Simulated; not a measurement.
# H4Si2O8, r2SCAN: a self-consistent calculation at fixed positions

Program: an electronic-structure code (development build), plane waves with its own PAW datasets. The cell is a known structure type with other elements put in, at an estimated volume. It was generated, and needn't be a real material.

## Input

Lengths are in Å, energies in eV and positions fractional. Keys for the starting density, mixing and convergence are left out.

```yaml
crystal:
  lattice:
    - [-2.659545, 0.0, 4.474398]
    - [2.659545, 0.0, 4.474398]
    - [2.659545, 5.209481, 0.0]
  atoms:
    - { symbol: H, position: [0.4816, 0.4816, 0.25] }
    - { symbol: H, position: [0.7684, 0.7684, 0.25] }
    - { symbol: H, position: [0.5184, 0.5184, 0.75] }
    - { symbol: H, position: [0.2316, 0.2316, 0.75] }
    - { symbol: Si, position: [0.125, 0.125, 0.25] }
    - { symbol: Si, position: [0.875, 0.875, 0.75] }
    - { symbol: O, position: [0.3229, 0.1401, 0.0976] }
    - { symbol: O, position: [0.1401, 0.3229, 0.4024] }
    - { symbol: O, position: [0.2623, 0.7747, 0.4024] }
    - { symbol: O, position: [0.7747, 0.2623, 0.0976] }
    - { symbol: O, position: [0.6771, 0.8599, 0.9024] }
    - { symbol: O, position: [0.8599, 0.6771, 0.5976] }
    - { symbol: O, position: [0.7377, 0.2253, 0.5976] }
    - { symbol: O, position: [0.2253, 0.7377, 0.9024] }
kpoints:
  mp_grid: { grid: [4, 4, 4], shift: [0.0, 0.0, 0.0] }
magnetization:
  spin_polarized: false
scf:
  occupations: { method: tetrahedron }
  lower_state_search: "off"
hamiltonian:
  pseudopotentials: { kind: paw }
  xc: r2scan
basis:
  ecutwfc: 500
```

## Result

- Free energy: -5870.9308 eV per cell, -419.3522 eV per atom (its zero depends on the PAW datasets)
- Valence electrons: 60
- k-points at the start of the run: 18
- Spin: not polarised

Electrons near each atom are the smooth valence density's integral over a sphere (radii in Å: H 0.66, Si 1.40, O 0.95). The spheres may overlap, only waves up to 11 Å⁻¹ are summed, and the values aren't ionic charges.

| Atom | Electrons |
|---|---|
| H 1 | 0.28 |
| H 2 | 0.28 |
| H 3 | 0.28 |
| H 4 | 0.28 |
| Si 5 | 9.23 |
| Si 6 | 9.23 |
| O 7 | 5.71 |
| O 8 | 5.71 |
| O 9 | 5.71 |
| O 10 | 5.71 |
| O 11 | 5.71 |
| O 12 | 5.71 |
| O 13 | 5.71 |
| O 14 | 5.71 |

Long-wave Fourier components of the smooth valence density, as its integral over the cell times exp(-iG·r), in electrons:

| h k l | d, Å | Re | Im |
|---|---|---|---|
| 0 1 0 | 4.187 | 4.40 | 0.00 |
| 0 1 1 | 4.187 | -4.40 | 0.00 |
| 1 0 0 | 4.187 | 4.40 | 0.00 |
| 1 0 -1 | 4.187 | 4.40 | 0.00 |
| 1 1 1 | 3.394 | -7.20 | 0.00 |
| 1 1 -1 | 3.394 | 7.20 | 0.00 |
| 0 1 2 | 2.766 | -14.5 | 0.00 |
| 0 1 -1 | 2.766 | 14.5 | 0.00 |
| 1 0 1 | 2.766 | -14.5 | 0.00 |
| 1 0 -2 | 2.766 | -14.5 | 0.00 |
| 0 0 2 | 2.605 | 8.20 | 0.00 |
| 2 1 0 | 2.524 | -5.53 | 0.00 |
| 2 1 -1 | 2.524 | 5.53 | 0.00 |
| 1 2 0 | 2.524 | -5.53 | 0.00 |

This state isn't known to be the ground state.
